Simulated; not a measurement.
# Rh3Cr3As3, PBEsol: a self-consistent calculation at fixed positions

Program: an electronic-structure code (development build), plane waves with its own PAW datasets. The cell matches entry 1008980 of the Crystallography Open Database, at 1.027 times its volume per atom.

## Input

Lengths are in Å, energies in eV and positions fractional. Keys for the starting density, mixing and convergence are left out.

```yaml
crystal:
  lattice:
    - [6.441306, 0.0, 0.0]
    - [-3.220653, 5.578338, 0.0]
    - [0.0, 0.0, 3.751374]
  atoms:
    - { symbol: Rh, position: [0.261, 0.0, 0.0] }
    - { symbol: Rh, position: [0.739, 0.739, 0.0] }
    - { symbol: Rh, position: [0.0, 0.261, 0.0] }
    - { symbol: Cr, position: [0.588, 0.0, 0.5] }
    - { symbol: Cr, position: [0.412, 0.412, 0.5] }
    - { symbol: Cr, position: [0.0, 0.588, 0.5] }
    - { symbol: As, position: [0.0, 0.0, 0.5] }
    - { symbol: As, position: [0.3333, 0.6667, 0.0] }
    - { symbol: As, position: [0.6667, 0.3333, 0.0] }
kpoints:
  mp_grid: { grid: [3, 3, 5], shift: [0.0, 0.0, 0.5] }
magnetization:
  spin_polarized: false
scf:
  occupations: { method: fermi_dirac }
  lower_state_search: "off"
hamiltonian:
  pseudopotentials: { kind: paw }
  xc: pbesol
basis:
  ecutwfc: 420
```

## Result

- Free energy: -43503.0246 eV per cell, -4833.6694 eV per atom (its zero depends on the PAW datasets)
- Energy extrapolated to zero smearing: -43502.7866 eV per cell
- Valence electrons: 138
- k-points at the start of the run: 12
- Spin: not polarised

Electrons near each atom are the smooth valence density's integral over a sphere (radii in Å: Rh 1.40, Cr 1.40, As 1.40). The spheres may overlap, only waves up to 11 Å⁻¹ are summed, and the values aren't ionic charges.

| Atom | Electrons |
|---|---|
| Rh 1 | 16.50 |
| Rh 2 | 16.50 |
| Rh 3 | 16.50 |
| Cr 4 | 13.17 |
| Cr 5 | 13.17 |
| Cr 6 | 13.17 |
| As 7 | 14.54 |
| As 8 | 14.53 |
| As 9 | 14.53 |

Long-wave Fourier components of the smooth valence density, as its integral over the cell times exp(-iG·r), in electrons:

| h k l | d, Å | Re | Im |
|---|---|---|---|
| 0 1 0 | 5.578 | 4.08 | 0.00 |
| 1 0 0 | 5.578 | 4.08 | 0.00 |
| 1 -1 0 | 5.578 | 4.07 | 0.00 |
| 0 0 1 | 3.751 | 17.0 | 0.00 |
| 1 1 0 | 3.221 | 6.28 | -5.18 |
| 1 -2 0 | 3.221 | 6.28 | -5.18 |
| 2 -1 0 | 3.221 | 6.28 | 5.18 |
| 0 1 1 | 3.113 | -4.33 | 0.00 |
| 0 1 -1 | 3.113 | -4.33 | 0.00 |
| 1 0 1 | 3.113 | -4.33 | 0.00 |
| 1 0 -1 | 3.113 | -4.33 | 0.00 |
| 1 -1 1 | 3.113 | -4.34 | 0.00 |
| 1 -1 -1 | 3.113 | -4.34 | 0.00 |
| 0 2 0 | 2.789 | 6.94 | 0.00 |

This state isn't known to be the ground state.
